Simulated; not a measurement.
# TlTiO3, r2SCAN: a self-consistent calculation at fixed positions

Program: an electronic-structure code (development build), plane waves with its own PAW datasets. The cell is a known structure type with other elements put in, at an estimated volume. It was generated, and needn't be a real material.

## Input

Lengths are in Å, energies in eV and positions fractional. Keys for the starting density, mixing and convergence are left out.

```yaml
crystal:
  lattice:
    - [3.907024, 0.0, 0.0]
    - [0.0, 3.907024, 0.0]
    - [0.0, 0.0, 4.119369]
  atoms:
    - { symbol: Tl, position: [0.0, 0.0, 0.0] }
    - { symbol: Ti, position: [0.5, 0.5, 0.5347] }
    - { symbol: O, position: [0.5, 0.5, 0.102] }
    - { symbol: O, position: [0.5, 0.0, 0.605] }
    - { symbol: O, position: [0.0, 0.5, 0.605] }
kpoints:
  mp_grid: { grid: [5, 5, 5], shift: [0.0, 0.0, 0.0] }
magnetization:
  spin_polarized: false
scf:
  occupations: { method: fermi_dirac }
  lower_state_search: "off"
hamiltonian:
  pseudopotentials: { kind: paw }
  xc: r2scan
basis:
  ecutwfc: 500
```

## Result

- Free energy: -15671.7172 eV per cell, -3134.3434 eV per atom (its zero depends on the PAW datasets)
- Energy extrapolated to zero smearing: -15671.7007 eV per cell
- Valence electrons: 43
- k-points at the start of the run: 18
- Spin: not polarised

Electrons near each atom are the smooth valence density's integral over a sphere (radii in Å: Tl 1.40, Ti 1.40, O 0.95). The spheres may overlap, only waves up to 11 Å⁻¹ are summed, and the values aren't ionic charges.

| Atom | Electrons |
|---|---|
| Tl 1 | 11.07 |
| Ti 2 | 11.94 |
| O 3 | 5.69 |
| O 4 | 5.71 |
| O 5 | 5.71 |

Long-wave Fourier components of the smooth valence density, as its integral over the cell times exp(-iG·r), in electrons:

| h k l | d, Å | Re | Im |
|---|---|---|---|
| 0 0 1 | 4.119 | -3.65 | 5.11 |
| 0 1 0 | 3.907 | -4.93 | 0.00 |
| 1 0 0 | 3.907 | -4.93 | 0.00 |
| 0 1 1 | 2.835 | 9.69 | 1.13 |
| 0 1 -1 | 2.835 | 9.69 | -1.13 |
| 1 0 1 | 2.835 | 9.69 | 1.13 |
| 1 0 -1 | 2.835 | 9.69 | -1.13 |
| 1 1 0 | 2.763 | 8.69 | 0.00 |
| 1 -1 0 | 2.763 | 8.69 | 0.00 |
| 1 1 1 | 2.295 | 8.00 | -5.38 |
| 1 1 -1 | 2.295 | 8.00 | 5.38 |
| 1 -1 1 | 2.295 | 8.00 | -5.38 |
| 1 -1 -1 | 2.295 | 8.00 | 5.38 |
| 0 0 2 | 2.060 | 11.0 | -11.3 |

This state isn't known to be the ground state.
